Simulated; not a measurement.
# HCl, r2SCAN: a self-consistent calculation at fixed positions

Program: an electronic-structure code (development build), plane waves with its own PAW datasets. The cell is a known structure type with other elements put in, at an estimated volume. It was generated, and needn't be a real material.

## Input

Lengths are in Å, energies in eV and positions fractional. Keys for the starting density, mixing and convergence are left out.

```yaml
crystal:
  lattice:
    - [0.0, 2.773151, 2.773151]
    - [2.773151, 0.0, 2.773151]
    - [2.773151, 2.773151, 0.0]
  atoms:
    - { symbol: H, position: [0.0, 0.0, 0.0] }
    - { symbol: Cl, position: [0.5, 0.5, 0.5] }
kpoints:
  mp_grid: { grid: [6, 6, 6], shift: [0.0, 0.0, 0.0] }
magnetization:
  spin_polarized: false
scf:
  occupations: { method: gaussian, width: 0.1578 }
  lower_state_search: "off"
hamiltonian:
  pseudopotentials: { kind: paw }
  xc: r2scan
basis:
  ecutwfc: 500
```

## Result

- Free energy: -1096.9501 eV per cell, -548.4750 eV per atom (its zero depends on the PAW datasets)
- Energy extrapolated to zero smearing: -1096.9466 eV per cell
- Valence electrons: 8
- k-points at the start of the run: 16
- Spin: not polarised

Electrons near each atom are the smooth valence density's integral over a sphere (radii in Å: H 0.66, Cl 1.28). The spheres may overlap, only waves up to 11 Å⁻¹ are summed, and the values aren't ionic charges.

| Atom | Electrons |
|---|---|
| H 1 | 0.28 |
| Cl 2 | 5.94 |

Long-wave Fourier components of the smooth valence density, as its integral over the cell times exp(-iG·r), in electrons:

| h k l | d, Å | Re | Im |
|---|---|---|---|
| 0 0 1 | 3.202 | -3.33 | 0.00 |
| 0 1 0 | 3.202 | -3.33 | 0.00 |
| 1 0 0 | 3.202 | -3.33 | 0.00 |
| 1 1 1 | 3.202 | -3.33 | 0.00 |
| 0 1 1 | 2.773 | 3.36 | 0.00 |
| 1 0 1 | 2.773 | 3.36 | 0.00 |
| 1 1 0 | 2.773 | 3.36 | 0.00 |
| 0 1 -1 | 1.961 | 1.44 | 0.00 |
| 1 0 -1 | 1.961 | 1.44 | 0.00 |
| 1 1 2 | 1.961 | 1.44 | 0.00 |
| 1 2 1 | 1.961 | 1.44 | 0.00 |
| 1 -1 0 | 1.961 | 1.44 | 0.00 |
| 2 1 1 | 1.961 | 1.44 | 0.00 |
| 0 1 2 | 1.672 | -0.46 | 0.00 |

This state isn't known to be the ground state.
